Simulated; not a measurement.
# H2Ni2Ga2Er2, r2SCAN: a self-consistent calculation at fixed positions

Program: an electronic-structure code (development build), plane waves with its own PAW datasets. The cell is a known structure type with other elements put in, at an estimated volume. It was generated, and needn't be a real material.

## Input

Lengths are in Å, energies in eV and positions fractional. Keys for the starting density, mixing and convergence are left out.

```yaml
crystal:
  lattice:
    - [2.011616, 3.48421594, 0.0]
    - [-4.02323199, 6.96843188, 0.0]
    - [0.0, 0.0, 4.55783399]
  atoms:
    - { symbol: H, position: [0.6667, 0.3333, 0.964] }
    - { symbol: H, position: [0.6667, 0.8333, 0.964] }
    - { symbol: Ni, position: [0.3333, 0.1667, 0.4465], spin: 2.0 }
    - { symbol: Ni, position: [0.3333, 0.6667, 0.4465], spin: 2.0 }
    - { symbol: Ga, position: [0.6667, 0.3333, 0.6164] }
    - { symbol: Ga, position: [0.6667, 0.8333, 0.6164] }
    - { symbol: Er, position: [0.0, 0.0, 0.0], spin: 3.0 }
    - { symbol: Er, position: [0.0, 0.5, 0.0], spin: 3.0 }
kpoints:
  mp_grid: { grid: [5, 3, 4], shift: [0.5, 0.5, 0.0] }
magnetization:
  spin_polarized: true
scf:
  occupations: { method: fermi_dirac }
  lower_state_search: "off"
hamiltonian:
  pseudopotentials: { kind: paw }
  xc: r2scan
basis:
  ecutwfc: 500
```

## Result

- Free energy: -43503.7155 eV per cell, -5437.9644 eV per atom (its zero depends on the PAW datasets)
- Energy extrapolated to zero smearing: -43503.5864 eV per cell
- Valence electrons: 108
- k-points at the start of the run: 31
- Spin: collinear
- Total spin moment of the cell: about 6.0 μB

Electrons near each atom are the smooth valence density's integral over a sphere (radii in Å: H 0.66, Ni 1.38, Ga 1.40, Er 1.40). The spheres may overlap, only waves up to 11 Å⁻¹ are summed, and the values aren't ionic charges. The spin moments are the program's own, from other spheres that don't overlap.

| Atom | Electrons | Spin moment, μB |
|---|---|---|
| H 1 | 0.71 | 0.00 |
| H 2 | 0.71 | 0.00 |
| Ni 3 | 17.54 | 0.02 |
| Ni 4 | 17.54 | 0.02 |
| Ga 5 | 12.39 | 0.00 |
| Ga 6 | 12.39 | 0.00 |
| Er 7 | 19.75 | 2.83 |
| Er 8 | 19.75 | 2.83 |

Long-wave Fourier components of the smooth valence density, as its integral over the cell times exp(-iG·r), in electrons:

| h k l | d, Å | Re | Im |
|---|---|---|---|
| 0 0 1 | 4.558 | -9.09 | 4.52 |
| 0 2 0 | 3.484 | 6.20 | -6.99 |
| 1 0 0 | 3.484 | 6.22 | -7.01 |
| 1 2 0 | 3.484 | 6.22 | 7.01 |
| 0 2 1 | 2.768 | 27.6 | 9.65 |
| 0 2 -1 | 2.768 | 63.0 | 12.9 |
| 1 0 1 | 2.768 | 27.6 | 9.66 |
| 1 0 -1 | 2.768 | 63.0 | 12.9 |
| 1 2 1 | 2.768 | 63.0 | -12.9 |
| 1 2 -1 | 2.768 | 27.6 | -9.66 |
| 0 0 2 | 2.279 | 44.2 | -0.30 |
| 1 4 0 | 2.012 | 56.4 | 0.00 |
| 1 -2 0 | 2.012 | 56.4 | 0.00 |
| 2 2 0 | 2.012 | 56.4 | 0.00 |

This state isn't known to be the ground state. An open f shell has many self-consistent states, and a run often ends in a higher one.
